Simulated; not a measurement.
# Cu4Pb2O4, RPBE: a self-consistent calculation at fixed positions

Program: an electronic-structure code (development build), plane waves with its own PAW datasets. The cell is strained, with displaced atoms. It was generated, and needn't be a real material.

## Input

Lengths are in Å, energies in eV and positions fractional. Keys for the starting density, mixing and convergence are left out.

```yaml
crystal:
  lattice:
    - [4.052381, 4.157047, -0.014426]
    - [4.235779, -4.338965, -0.008769]
    - [4.117909, -0.08709, -4.42981]
  atoms:
    - { symbol: Cu, position: [0.04689, 0.982216, 0.994823] }
    - { symbol: Cu, position: [0.057393, 0.003199, 0.491031] }
    - { symbol: Pb, position: [0.397922, 0.658715, 0.717648] }
    - { symbol: Pb, position: [0.572202, 0.390106, 0.288791] }
    - { symbol: O, position: [0.323968, 0.986539, 0.782041] }
    - { symbol: O, position: [0.017498, 0.635715, 0.701137] }
    - { symbol: O, position: [0.656863, 0.057997, 0.192744] }
    - { symbol: O, position: [0.98514, 0.344452, 0.294329] }
    - { symbol: Cu, position: [0.51096, 0.008985, 0.953376] }
    - { symbol: Cu, position: [0.005073, 0.51459, 0.494646] }
kpoints:
  mp_grid: { grid: [4, 4, 4], shift: [0.0, 0.5, 0.0] }
magnetization:
  spin_polarized: false
scf:
  occupations: { method: methfessel_paxton, width: 0.2612 }
  lower_state_search: "off"
hamiltonian:
  pseudopotentials: { kind: paw }
  xc: rpbe
basis:
  ecutwfc: 420
```

## Result

- Free energy: -52635.4546 eV per cell, -5263.5455 eV per atom (its zero depends on the PAW datasets)
- Energy extrapolated to zero smearing: -52635.4631 eV per cell
- Valence electrons: 128
- k-points at the start of the run: 32
- Spin: not polarised

Electrons near each atom are the smooth valence density's integral over a sphere (radii in Å: Cu 1.40, Pb 1.40, O 0.95). The spheres may overlap, only waves up to 11 Å⁻¹ are summed, and the values aren't ionic charges.

| Atom | Electrons |
|---|---|
| Cu 1 | 19.86 |
| Cu 2 | 18.65 |
| Pb 3 | 11.98 |
| Pb 4 | 11.87 |
| O 5 | 6.04 |
| O 6 | 5.70 |
| O 7 | 5.54 |
| O 8 | 5.57 |
| Cu 9 | 18.63 |
| Cu 10 | 18.99 |

Long-wave Fourier components of the smooth valence density, as the integral over the cell of the density times exp(-iG·r), in electrons:

| h k l | d, Å | Re | Im |
|---|---|---|---|
| 0 1 0 | 5.006 | 23.7 | 2.42 |
| 0 1 1 | 4.991 | 15.4 | 6.36 |
| 1 0 0 | 4.853 | 19.5 | -12.3 |
| 1 0 1 | 4.848 | -13.2 | -0.98 |
| 0 0 1 | 4.418 | -5.27 | 4.03 |
| 1 -1 0 | 4.245 | -13.0 | -12.7 |
| 1 1 1 | 4.141 | 3.99 | -1.97 |
| 1 -1 1 | 3.063 | -2.28 | -6.45 |
| 1 -1 -1 | 3.059 | 1.36 | 7.20 |
| 0 2 1 | 3.031 | 21.0 | 5.02 |
| 1 1 0 | 3.026 | 5.96 | -5.40 |
| 1 1 2 | 3.017 | 0.86 | -8.55 |
| 2 0 1 | 2.902 | -22.1 | -0.03 |
| 0 1 -1 | 2.653 | 49.1 | -6.29 |

This state isn't known to be the ground state.
